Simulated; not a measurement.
# PdF2Na2, a composed functional: a self-consistent calculation at fixed positions

Program: an electronic-structure code (development build), plane waves with its own PAW datasets. The cell is a known structure type with other elements put in, at an estimated volume. It was generated, and needn't be a real material.

## Input

Lengths are in Å, energies in eV and positions fractional. Keys for the starting density, mixing and convergence are left out.

```yaml
crystal:
  lattice:
    - [0.0, 3.139796, 0.0]
    - [4.754766, 0.0, 0.0]
    - [2.377383, 1.569898, -5.165617]
  atoms:
    - { symbol: Pd, position: [0.0, 0.0, 0.0] }
    - { symbol: F, position: [0.3627, 0.8627, 0.2746] }
    - { symbol: F, position: [0.6373, 0.1373, 0.7254] }
    - { symbol: Na, position: [0.35758, 0.35758, 0.28484] }
    - { symbol: Na, position: [0.64242, 0.64242, 0.71516] }
kpoints:
  mp_grid: { grid: [6, 4, 4], shift: [0.5, 0.0, 0.0] }
magnetization:
  spin_polarized: false
scf:
  occupations: { method: cold, width: 0.0225 }
  lower_state_search: "off"
hamiltonian:
  pseudopotentials: { kind: paw }
  xc: { exchange: rpbe, correlation: pbe }
basis:
  ecutwfc: 420
```

## Result

- Free energy: -11579.7135 eV per cell, -2315.9427 eV per atom (its zero depends on the PAW datasets)
- Energy extrapolated to zero smearing: -11579.7135 eV per cell
- Valence electrons: 50
- k-points at the start of the run: 30
- Spin: not polarised

Electrons near each atom are the smooth valence density's integral over a sphere (radii in Å: Pd 1.40, F 0.96, Na 1.40). The spheres may overlap, only waves up to 11 Å⁻¹ are summed, and the values aren't ionic charges.

| Atom | Electrons |
|---|---|
| Pd 1 | 17.38 |
| F 2 | 6.72 |
| F 3 | 6.72 |
| Na 4 | 8.28 |
| Na 5 | 8.28 |

Long-wave Fourier components of the smooth valence density, as its integral over the cell times exp(-iG·r), in electrons:

| h k l | d, Å | Re | Im |
|---|---|---|---|
| 0 0 1 | 5.166 | 10.1 | 0.00 |
| 0 1 0 | 4.319 | 13.2 | 0.00 |
| 0 1 1 | 4.319 | 13.2 | 0.00 |
| 1 0 0 | 3.004 | -3.63 | 0.00 |
| 1 0 1 | 3.004 | -3.63 | 0.00 |
| 0 1 2 | 2.789 | 13.5 | 0.00 |
| 0 1 -1 | 2.789 | 13.5 | 0.00 |
| 1 1 1 | 2.620 | 12.8 | 0.00 |
| 1 -1 0 | 2.620 | 12.8 | 0.00 |
| 0 0 2 | 2.583 | -10.5 | 0.00 |
| 0 2 1 | 2.377 | 30.5 | 0.00 |
| 1 1 0 | 2.337 | 8.12 | 0.00 |
| 1 1 2 | 2.337 | 8.12 | 0.00 |
| 1 -1 1 | 2.337 | 8.12 | 0.00 |

This state isn't known to be the ground state.
